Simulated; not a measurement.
# SbSc, r2SCAN: a self-consistent calculation at fixed positions

Program: an electronic-structure code (development build), plane waves with its own PAW datasets. The cell is a known structure type with other elements put in, then strained and with its atoms displaced. It was generated, and needn't be a real material.

## Input

Lengths are in Å, energies in eV and positions fractional. Keys for the starting density, mixing and convergence are left out.

```yaml
crystal:
  lattice:
    - [-0.074779, 2.928057, 2.875429]
    - [2.969794, -0.166012, 2.966662]
    - [2.965788, 3.015283, -0.162006]
  atoms:
    - { symbol: Sb, position: [0.485993, 0.484533, 0.498214] }
    - { symbol: Sc, position: [0.019317, 0.99962, 0.972179] }
kpoints:
  mp_grid: { grid: [5, 5, 5], shift: [0.5, 0.5, 0.0] }
magnetization:
  spin_polarized: false
scf:
  occupations: { method: fermi_dirac, width: 0.0156 }
  lower_state_search: "off"
hamiltonian:
  pseudopotentials: { kind: paw }
  xc: r2scan
basis:
  ecutwfc: 500
```

## Result

- Free energy: -8641.8311 eV per cell, -4320.9156 eV per atom (its zero depends on the PAW datasets)
- Energy extrapolated to zero smearing: -8641.8308 eV per cell
- Valence electrons: 26
- k-points at the start of the run: 63
- Spin: not polarised

Electrons near each atom are the smooth valence density's integral over a sphere (radii in Å: Sb 1.40, Sc 1.40). The spheres may overlap, only waves up to 11 Å⁻¹ are summed, and the values aren't ionic charges.

| Atom | Electrons |
|---|---|
| Sb 1 | 13.28 |
| Sc 2 | 9.33 |

Long-wave Fourier components of the smooth valence density, as the integral over the cell of the density times exp(-iG·r), in electrons:

| h k l | d, Å | Re | Im |
|---|---|---|---|
| 0 1 0 | 3.584 | -3.07 | -0.99 |
| 0 0 1 | 3.579 | -3.22 | 1.14 |
| 1 0 0 | 3.445 | -3.03 | -1.73 |
| 1 1 1 | 3.332 | -2.75 | -1.53 |
| 1 0 1 | 3.046 | 15.3 | 1.23 |
| 0 1 1 | 3.004 | 15.0 | 2.06 |
| 1 1 0 | 2.994 | 14.9 | 0.89 |
| 0 1 -1 | 2.231 | 11.2 | -0.23 |
| 1 -1 0 | 2.169 | 10.9 | -0.62 |
| 1 0 -1 | 2.148 | 10.6 | -0.82 |
| 1 1 2 | 2.110 | 10.3 | 2.28 |
| 1 2 1 | 2.094 | 10.2 | 2.03 |
| 2 1 1 | 2.051 | 9.98 | 1.40 |
| 1 -1 1 | 1.886 | -1.58 | 0.19 |

This state isn't known to be the ground state.
